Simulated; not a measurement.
# Mo2Ta2N2, HSE06: a self-consistent calculation at fixed positions

Program: an electronic-structure code (development build), plane waves with its own PAW datasets. The cell matches entry 1525430 of the Crystallography Open Database, at 1.021 times its volume per atom.

## Input

Lengths are in Å, energies in eV and positions fractional. Keys for the starting density, mixing and convergence are left out.

```yaml
crystal:
  lattice:
    - [3.102505, 0.0, 0.0]
    - [0.0, 3.102505, 0.0]
    - [0.0, 0.0, 7.854444]
  atoms:
    - { symbol: Mo, position: [0.0, 0.5, 0.9], spin: 2.0 }
    - { symbol: Mo, position: [0.5, 0.0, 0.1], spin: -2.0 }
    - { symbol: Ta, position: [0.0, 0.5, 0.335] }
    - { symbol: Ta, position: [0.5, 0.0, 0.665] }
    - { symbol: "N", position: [0.0, 0.5, 0.617] }
    - { symbol: "N", position: [0.5, 0.0, 0.383] }
kpoints:
  mp_grid: { grid: [4, 4, 1], shift: [0, 0, 0] }
magnetization:
  spin_polarized: true
scf:
  occupations: { method: fermi_dirac }
hamiltonian:
  pseudopotentials: { kind: paw }
  xc: hse06
basis:
  ecutwfc: 420
```

## Result

The hybrid ran on the mesh above. Its free energy and density were then corrected to a 6×6×3 mesh, by adding the change that a PBE run showed between the two meshes.

- Free energy: -30554.0054 eV per cell, -5092.3342 eV per atom (its zero depends on the PAW datasets)
- Valence electrons: 64
- k-points at the start of the run: 6
- Spin: collinear
- Total spin moment of the cell: about 0.0 μB

Electrons near each atom are the smooth valence density's integral over a sphere (radii in Å: Mo 1.40, Ta 1.40, N 1.02). The spheres may overlap, only waves up to 11 Å⁻¹ are summed, and the values aren't ionic charges. The spin moments are the program's own, from other spheres that don't overlap.

| Atom | Electrons | Spin moment, μB |
|---|---|---|
| Mo 1 | 12.90 | 0.05 |
| Mo 2 | 12.90 | -0.05 |
| Ta 3 | 11.39 | -0.06 |
| Ta 4 | 11.39 | 0.06 |
| N 5 | 5.09 | 0.00 |
| N 6 | 5.09 | 0.00 |

Long-wave Fourier components of the smooth valence density, as its integral over the cell times exp(-iG·r), in electrons:

| h k l | d, Å | Re | Im |
|---|---|---|---|
| 0 0 1 | 7.854 | 1.90 | 0.00 |
| 0 0 2 | 3.927 | -1.32 | 0.00 |
| 0 1 1 | 2.886 | 0.00 | -2.32 |
| 0 1 -1 | 2.886 | 0.00 | 2.32 |
| 1 0 1 | 2.886 | 0.00 | 2.32 |
| 1 0 -1 | 2.886 | 0.00 | -2.32 |
| 0 0 3 | 2.618 | 10.1 | 0.00 |
| 0 1 2 | 2.434 | 0.00 | -14.2 |
| 0 1 -2 | 2.434 | 0.00 | 14.2 |
| 1 0 2 | 2.434 | 0.00 | 14.2 |
| 1 0 -2 | 2.434 | 0.00 | -14.2 |
| 1 1 0 | 2.194 | -23.1 | 0.00 |
| 1 -1 0 | 2.194 | -23.1 | 0.00 |
| 1 1 1 | 2.113 | -0.31 | 0.00 |

This state isn't known to be the ground state.
